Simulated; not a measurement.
# Co2F4, r2SCAN: a self-consistent calculation at fixed positions

Program: an electronic-structure code (development build), plane waves with its own PAW datasets. The cell is a slab in vacuum. It was generated, and needn't be a real material.

## Input

Lengths are in Å, energies in eV and positions fractional. Keys for the starting density, mixing and convergence are left out.

```yaml
crystal:
  lattice:
    - [4.599123, 0.0, 0.0]
    - [0.011608, 3.09374, 0.0]
    - [0.0, 0.0, 21.01843551]
  atoms:
    - { symbol: Co, position: [0.032519, 0.991392, 0.55003368] }
    - { symbol: Co, position: [0.486586, 0.56783, 0.4513152] }
    - { symbol: F, position: [0.326846, 0.04868, 0.40440688] }
    - { symbol: F, position: [0.848481, 0.451894, 0.59559312] }
    - { symbol: F, position: [0.711471, 0.847909, 0.48585672] }
    - { symbol: F, position: [0.198051, 0.423835, 0.50326084] }
kpoints:
  mp_grid: { grid: [4, 6, 1], shift: [0.5, 0.0, 0.0] }
magnetization:
  spin_polarized: false
scf:
  occupations: { method: fermi_dirac }
  lower_state_search: "off"
hamiltonian:
  pseudopotentials: { kind: paw }
  xc: r2scan
efield:
  axis: 3
  dipole_correction: true
basis:
  ecutwfc: 500
```

## Result

- Free energy: -13496.8161 eV per cell, -2249.4694 eV per atom (its zero depends on the PAW datasets)
- Energy extrapolated to zero smearing: -13496.6980 eV per cell
- Valence electrons: 62
- k-points at the start of the run: 12
- Spin: not polarised

Electrons near each atom are the smooth valence density's integral over a sphere (radii in Å: Co 1.39, F 0.96). The spheres may overlap, only waves up to 11 Å⁻¹ are summed, and the values aren't ionic charges.

| Atom | Electrons |
|---|---|
| Co 1 | 16.73 |
| Co 2 | 18.43 |
| F 3 | 6.71 |
| F 4 | 6.69 |
| F 5 | 6.99 |
| F 6 | 6.83 |

Long-wave Fourier components of the smooth valence density, as the integral over the cell of the density times exp(-iG·r), in electrons:

| h k l | d, Å | Re | Im |
|---|---|---|---|
| 0 0 1 | 21.018 | -57.5 | -0.34 |
| 0 0 2 | 10.509 | 45.2 | 0.70 |
| 0 0 3 | 7.006 | -28.8 | -1.10 |
| 0 0 4 | 5.255 | 12.6 | 1.54 |
| 1 0 0 | 4.599 | 1.04 | -4.47 |
| 1 0 1 | 4.493 | -5.86 | 16.8 |
| 1 0 -1 | 4.493 | 4.10 | -8.43 |
| 1 0 2 | 4.213 | 8.18 | -26.1 |
| 1 0 -2 | 4.213 | -7.24 | 19.3 |
| 0 0 5 | 4.204 | 0.00 | -1.99 |
| 1 0 3 | 3.845 | -6.88 | 30.7 |
| 1 0 -3 | 3.845 | 6.94 | -26.2 |
| 0 0 6 | 3.503 | -7.25 | 2.42 |
| 1 0 4 | 3.461 | 2.38 | -30.6 |

This state isn't known to be the ground state. Spin polarisation was switched off, and a magnetic state may lie much lower.
